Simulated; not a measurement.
# Sn2Mo6, PBE: a self-consistent calculation at fixed positions

Program: an electronic-structure code (development build), plane waves with its own PAW datasets. The cell is a known structure type with other elements put in, then strained and with its atoms displaced. It was generated, and needn't be a real material.

## Input

Lengths are in Å, energies in eV and positions fractional. Keys for the starting density, mixing and convergence are left out.

```yaml
crystal:
  lattice:
    - [5.063115, 0.099813, -0.065783]
    - [0.099813, 5.095162, -0.006805]
    - [-0.065783, -0.006805, 5.098968]
  atoms:
    - { symbol: Sn, position: [0.003858, 0.00044, 0.006404] }
    - { symbol: Sn, position: [0.494709, 0.483212, 0.498171] }
    - { symbol: Mo, position: [0.25464, 0.99816, 0.500141], spin: 2, spin_axis: [0.49536, 0.86768, 0.04174] }
    - { symbol: Mo, position: [0.497239, 0.751579, 0.982479], spin: 2, spin_axis: [-0.29413, -0.90456, -0.30863] }
    - { symbol: Mo, position: [0.750083, 0.995508, 0.502412], spin: 2, spin_axis: [0.99943, 0.03065, 0.01418] }
    - { symbol: Mo, position: [0.504816, 0.254229, 0.994621], spin: 2, spin_axis: [-0.20511, -0.22548, 0.95241] }
    - { symbol: Mo, position: [0.996967, 0.497648, 0.751733], spin: 2, spin_axis: [-0.52462, 0.58483, -0.61867] }
    - { symbol: Mo, position: [0.00324, 0.496799, 0.246062], spin: 2, spin_axis: [0.8335, 0.5494, -0.05866] }
kpoints:
  mp_grid: { grid: [4, 4, 4], shift: [0.5, 0.0, 0.5] }
magnetization:
  noncollinear: true
  spin_orbit: false
scf:
  occupations: { method: fermi_dirac }
hamiltonian:
  pseudopotentials: { kind: paw }
  xc: pbe
basis:
  ecutwfc: 420
```

## Result

- Free energy: -41783.8849 eV per cell, -5222.9856 eV per atom (its zero depends on the PAW datasets)
- Energy extrapolated to zero smearing: -41783.8084 eV per cell
- Valence electrons: 112
- k-points at the start of the run: 64
- Spin: spinor wavefunctions, with every site's spin moment under 0.01 μB

Electrons near each atom are the smooth valence density's integral over a sphere (radii in Å: Sn 1.40, Mo 1.40). The spheres may overlap, only waves up to 11 Å⁻¹ are summed, and the values aren't ionic charges.

| Atom | Electrons |
|---|---|
| Sn 1 | 12.73 |
| Sn 2 | 12.74 |
| Mo 3 | 12.83 |
| Mo 4 | 12.81 |
| Mo 5 | 12.82 |
| Mo 6 | 12.84 |
| Mo 7 | 12.81 |
| Mo 8 | 12.81 |

Long-wave Fourier components of the smooth valence density, as its integral over the cell times exp(-iG·r), in electrons:

| h k l | d, Å | Re | Im |
|---|---|---|---|
| 0 0 1 | 5.098 | 0.34 | 1.22 |
| 0 1 0 | 5.092 | -0.13 | -1.17 |
| 1 0 0 | 5.059 | -0.34 | -0.51 |
| 1 1 0 | 3.662 | 0.57 | 0.73 |
| 1 0 -1 | 3.638 | 1.63 | 1.81 |
| 0 1 -1 | 3.606 | 0.74 | 0.67 |
| 0 1 1 | 3.599 | -0.80 | 0.43 |
| 1 0 1 | 3.545 | 0.67 | -1.38 |
| 1 -1 0 | 3.521 | 0.15 | -0.55 |
| 1 1 -1 | 3.002 | -0.10 | -0.92 |
| 1 1 1 | 2.946 | 1.37 | -1.70 |
| 1 -1 -1 | 2.920 | -0.04 | 0.81 |
| 1 -1 1 | 2.874 | -0.74 | -0.08 |
| 0 0 2 | 2.549 | 26.6 | 1.05 |

This state isn't known to be the ground state.
